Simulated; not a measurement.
# Lu2H4, a composed functional: a self-consistent calculation at fixed positions

Program: an electronic-structure code (development build), plane waves with its own PAW datasets. The cell is strained, with displaced atoms. It was generated, and needn't be a real material.

## Input

Lengths are in Å, energies in eV and positions fractional. Keys for the starting density, mixing and convergence are left out.

```yaml
crystal:
  lattice:
    - [-2.543225, 0.020243, 2.548969]
    - [2.569396, -0.031216, 2.57514]
    - [-0.05146, 5.073724, -0.010973]
  atoms:
    - { symbol: Lu, position: [0.014408, 0.993971, 0.995568] }
    - { symbol: Lu, position: [0.484838, 0.477274, 0.469738] }
    - { symbol: H, position: [0.015258, 0.506607, 0.244948] }
    - { symbol: H, position: [0.506324, 0.994006, 0.752489] }
    - { symbol: H, position: [0.004007, 0.510435, 0.734509] }
    - { symbol: H, position: [0.520711, 0.983071, 0.24331] }
kpoints:
  mp_grid: { grid: [5, 5, 4], shift: [0.0, 0.5, 0.5] }
magnetization:
  spin_polarized: false
scf:
  occupations: { method: fermi_dirac, width: 0.0339 }
  lower_state_search: "off"
hamiltonian:
  pseudopotentials: { kind: paw }
  xc: { exchange: slater, correlation: lyp }
basis:
  ecutwfc: 420
```

## Result

- Free energy: -28862.0273 eV per cell, -4810.3379 eV per atom (its zero depends on the PAW datasets)
- Energy extrapolated to zero smearing: -28862.0240 eV per cell
- Valence electrons: 54
- k-points at the start of the run: 50
- Spin: not polarised

Electrons near each atom are the smooth valence density's integral over a sphere (radii in Å: Lu 1.40, H 0.66). The spheres may overlap, only waves up to 11 Å⁻¹ are summed, and the values aren't ionic charges.

| Atom | Electrons |
|---|---|
| Lu 1 | 22.94 |
| Lu 2 | 22.95 |
| H 3 | 0.67 |
| H 4 | 0.64 |
| H 5 | 0.64 |
| H 6 | 0.67 |

Long-wave Fourier components of the smooth valence density, as its integral over the cell times exp(-iG·r), in electrons:

| h k l | d, Å | Re | Im |
|---|---|---|---|
| 0 0 1 | 5.073 | 0.37 | -3.45 |
| 0 1 0 | 3.637 | 0.18 | -1.79 |
| 1 0 0 | 3.600 | 0.01 | -3.49 |
| 0 1 -1 | 2.981 | 34.2 | -0.64 |
| 1 0 1 | 2.952 | 33.1 | 3.71 |
| 0 1 1 | 2.932 | 32.9 | 6.64 |
| 1 0 -1 | 2.921 | 33.4 | -3.57 |
| 1 1 0 | 2.562 | 28.2 | 3.02 |
| 1 -1 0 | 2.556 | 28.4 | -2.52 |
| 0 0 2 | 2.537 | 27.3 | 6.41 |
| 1 -1 1 | 2.301 | 0.22 | -3.45 |
| 1 1 -1 | 2.291 | -0.07 | -1.83 |
| 1 1 1 | 2.283 | 1.32 | -6.23 |
| 1 -1 -1 | 2.264 | 0.09 | 1.14 |

This state isn't known to be the ground state.
